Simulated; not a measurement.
# As2Zn6, r2SCAN: a self-consistent calculation at fixed positions

Program: an electronic-structure code (development build), plane waves with its own PAW datasets. The cell is a known structure type with other elements put in, then strained and with its atoms displaced. It was generated, and needn't be a real material.

## Input

Lengths are in Å, energies in eV and positions fractional. Keys for the starting density, mixing and convergence are left out.

```yaml
crystal:
  lattice:
    - [4.668189, 0.032581, -0.024133]
    - [-2.305879, 3.852538, -0.068017]
    - [-0.042788, -0.16395, 8.021565]
  atoms:
    - { symbol: As, position: [0.306892, 0.614828, 0.249512] }
    - { symbol: As, position: [0.676277, 0.335614, 0.739317] }
    - { symbol: Zn, position: [0.907538, 0.972006, 0.23027] }
    - { symbol: Zn, position: [0.947537, 0.94643, 0.755824] }
    - { symbol: Zn, position: [0.296365, 0.590847, 0.593438] }
    - { symbol: Zn, position: [0.65719, 0.355247, 0.070448] }
    - { symbol: Zn, position: [0.380586, 0.744858, 0.945943] }
    - { symbol: Zn, position: [0.659625, 0.3573, 0.416694] }
kpoints:
  mp_grid: { grid: [5, 5, 3], shift: [0.5, 0.5, 0.0] }
magnetization:
  spin_polarized: false
scf:
  occupations: { method: fermi_dirac }
  lower_state_search: "off"
hamiltonian:
  pseudopotentials: { kind: paw }
  xc: r2scan
basis:
  ecutwfc: 500
```

## Result

- Free energy: -29680.5926 eV per cell, -3710.0741 eV per atom (its zero depends on the PAW datasets)
- Energy extrapolated to zero smearing: -29680.5489 eV per cell
- Valence electrons: 102
- k-points at the start of the run: 38
- Spin: not polarised

Electrons near each atom are the smooth valence density's integral over a sphere (radii in Å: As 1.40, Zn 1.40). The spheres may overlap, only waves up to 11 Å⁻¹ are summed, and the values aren't ionic charges.

| Atom | Electrons |
|---|---|
| As 1 | 14.09 |
| As 2 | 14.10 |
| Zn 3 | 11.22 |
| Zn 4 | 11.19 |
| Zn 5 | 11.06 |
| Zn 6 | 11.20 |
| Zn 7 | 11.19 |
| Zn 8 | 11.08 |

Long-wave Fourier components of the smooth valence density, as its integral over the cell times exp(-iG·r), in electrons:

| h k l | d, Å | Re | Im |
|---|---|---|---|
| 0 0 1 | 8.016 | 2.59 | -0.41 |
| 1 0 0 | 4.021 | -12.6 | 8.30 |
| 0 0 2 | 4.008 | -20.2 | -5.28 |
| 1 -1 0 | 3.972 | -7.22 | 3.09 |
| 0 1 0 | 3.866 | -16.4 | 2.21 |
| 1 0 -1 | 3.638 | 1.40 | 0.77 |
| 1 -1 1 | 3.577 | 6.19 | -1.95 |
| 1 0 1 | 3.552 | -7.06 | 2.61 |
| 1 -1 -1 | 3.541 | -9.98 | 1.80 |
| 0 1 -1 | 3.539 | 4.90 | 1.91 |
| 0 1 1 | 3.428 | 10.6 | 8.27 |
| 1 0 -2 | 2.882 | -15.0 | -3.72 |
| 0 1 -2 | 2.841 | -10.4 | -6.40 |
| 1 -1 2 | 2.839 | -11.0 | -7.08 |

This state isn't known to be the ground state.
